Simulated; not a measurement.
# PbRb2Cl6, PBE: a self-consistent calculation at fixed positions

Program: an electronic-structure code (development build), plane waves with its own PAW datasets. The cell is strained, with displaced atoms. It was generated, and needn't be a real material.

## Input

Lengths are in Å, energies in eV and positions fractional. Keys for the starting density, mixing and convergence are left out.

```yaml
crystal:
  lattice:
    - [-0.006864, 5.166119, 5.150775]
    - [5.165672, -0.004871, 5.148782]
    - [5.176747, 5.175201, -0.015946]
  atoms:
    - { symbol: Pb, position: [0.970788, 0.009114, 0.019166] }
    - { symbol: Rb, position: [0.217863, 0.25419, 0.259374] }
    - { symbol: Rb, position: [0.733815, 0.758195, 0.764115] }
    - { symbol: Cl, position: [0.73958, 0.212159, 0.271537] }
    - { symbol: Cl, position: [0.231515, 0.728442, 0.244434] }
    - { symbol: Cl, position: [0.240777, 0.799761, 0.712213] }
    - { symbol: Cl, position: [0.778732, 0.243611, 0.744548] }
    - { symbol: Cl, position: [0.227065, 0.269999, 0.765699] }
    - { symbol: Cl, position: [0.752417, 0.789818, 0.226872] }
kpoints:
  mp_grid: { grid: [3, 3, 3], shift: [0.0, 0.0, 0.0] }
magnetization:
  spin_polarized: false
scf:
  occupations: { method: fermi_dirac }
  lower_state_search: "off"
hamiltonian:
  pseudopotentials: { kind: paw }
  xc: pbe
basis:
  ecutwfc: 420
```

## Result

- Free energy: -24928.9097 eV per cell, -2769.8789 eV per atom (its zero depends on the PAW datasets)
- Energy extrapolated to zero smearing: -24928.9095 eV per cell
- Valence electrons: 74
- k-points at the start of the run: 14
- Spin: not polarised

Electrons near each atom are the smooth valence density's integral over a sphere (radii in Å: Pb 1.40, Rb 1.40, Cl 1.28). The spheres may overlap, only waves up to 11 Å⁻¹ are summed, and the values aren't ionic charges.

| Atom | Electrons |
|---|---|
| Pb 1 | 12.19 |
| Rb 2 | 7.44 |
| Rb 3 | 7.43 |
| Cl 4 | 6.26 |
| Cl 5 | 6.19 |
| Cl 6 | 6.17 |
| Cl 7 | 6.23 |
| Cl 8 | 6.16 |
| Cl 9 | 6.32 |

Long-wave Fourier components of the smooth valence density, as the integral over the cell of the density times exp(-iG·r), in electrons:

| h k l | d, Å | Re | Im |
|---|---|---|---|
| 0 0 1 | 5.982 | 10.8 | -1.30 |
| 1 0 0 | 5.968 | 14.6 | 2.00 |
| 0 1 0 | 5.965 | 15.0 | -0.95 |
| 1 1 1 | 5.957 | 14.0 | 0.30 |
| 0 1 1 | 5.175 | 8.50 | -1.06 |
| 1 0 1 | 5.173 | 8.72 | 1.86 |
| 1 1 0 | 5.158 | 8.42 | 2.10 |
| 1 1 2 | 3.660 | 10.3 | -4.28 |
| 1 0 -1 | 3.659 | 9.65 | 3.94 |
| 0 1 -1 | 3.657 | 9.51 | 1.56 |
| 1 -1 0 | 3.657 | 9.90 | 6.48 |
| 2 1 1 | 3.648 | 10.2 | 4.62 |
| 1 2 1 | 3.647 | 10.7 | 3.28 |
| 0 1 2 | 3.124 | 9.45 | -2.28 |

This state isn't known to be the ground state.
